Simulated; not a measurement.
# Cs2Sm2Mn2Se6, r2SCAN: a self-consistent calculation at fixed positions

Program: an electronic-structure code (development build), plane waves with its own PAW datasets. The cell matches entry 4327363 of the Crystallography Open Database, at 0.988 times its volume per atom.

## Input

Lengths are in Å, energies in eV and positions fractional. Keys for the starting density, mixing and convergence are left out.

```yaml
crystal:
  lattice:
    - [4.24413, 0.0, 0.0]
    - [2.122065, -7.824921, 0.0]
    - [0.0, 0.0, -11.176667]
  atoms:
    - { symbol: Cs, position: [0.73992, 0.52016, 0.75] }
    - { symbol: Cs, position: [0.26008, 0.47984, 0.25] }
    - { symbol: Sm, position: [0.0, 0.0, 0.0] }
    - { symbol: Sm, position: [0.0, 0.0, 0.5] }
    - { symbol: Mn, position: [0.46059, 0.07882, 0.75] }
    - { symbol: Mn, position: [0.53941, 0.92118, 0.25] }
    - { symbol: Se, position: [0.37968, 0.24064, 0.94265] }
    - { symbol: Se, position: [0.62032, 0.75936, 0.44265] }
    - { symbol: Se, position: [0.62032, 0.75936, 0.05735] }
    - { symbol: Se, position: [0.37968, 0.24064, 0.55735] }
    - { symbol: Se, position: [0.05425, 0.8915, 0.75] }
    - { symbol: Se, position: [0.94575, 0.1085, 0.25] }
kpoints:
  mp_grid: { grid: [5, 3, 2], shift: [0.5, 0.5, 0.5] }
magnetization:
  spin_polarized: false
scf:
  occupations: { method: fermi_dirac }
  lower_state_search: standard
hamiltonian:
  pseudopotentials: { kind: paw }
  xc: r2scan
basis:
  ecutwfc: 500
```

## Result

- Free energy: -68568.1560 eV per cell, -5714.0130 eV per atom (its zero depends on the PAW datasets)
- Energy extrapolated to zero smearing: -68567.9204 eV per cell
- Valence electrons: 176
- k-points at the start of the run: 8
- Spin: not polarised

Electrons near each atom are the smooth valence density's integral over a sphere (radii in Å: Cs 1.40, Sm 1.40, Mn 1.40, Se 1.40). The spheres may overlap, only waves up to 11 Å⁻¹ are summed, and the values aren't ionic charges.

| Atom | Electrons |
|---|---|
| Cs 1 | 6.71 |
| Cs 2 | 6.71 |
| Sm 3 | 13.64 |
| Sm 4 | 13.64 |
| Mn 5 | 14.25 |
| Mn 6 | 14.25 |
| Se 7 | 15.09 |
| Se 8 | 15.09 |
| Se 9 | 15.09 |
| Se 10 | 15.09 |
| Se 11 | 15.11 |
| Se 12 | 15.11 |

Long-wave Fourier components of the smooth valence density, as its integral over the cell times exp(-iG·r), in electrons:

| h k l | d, Å | Re | Im |
|---|---|---|---|
| 0 1 0 | 7.825 | 65.4 | 0.00 |
| 0 1 1 | 6.410 | 13.5 | 0.00 |
| 0 1 -1 | 6.410 | -13.5 | 0.00 |
| 0 0 2 | 5.588 | 1.25 | 0.00 |
| 0 1 2 | 4.548 | -6.45 | 0.00 |
| 0 1 -2 | 4.548 | -6.45 | 0.00 |
| 1 0 0 | 4.096 | -15.3 | 0.00 |
| 1 1 0 | 4.096 | -15.3 | 0.00 |
| 0 2 0 | 3.913 | -1.86 | 0.00 |
| 1 0 1 | 3.846 | 17.4 | 0.00 |
| 1 0 -1 | 3.846 | -17.4 | 0.00 |
| 1 1 1 | 3.846 | -17.4 | 0.00 |
| 1 1 -1 | 3.846 | 17.4 | 0.00 |
| 0 2 1 | 3.693 | -0.70 | 0.00 |

This state isn't known to be the ground state.
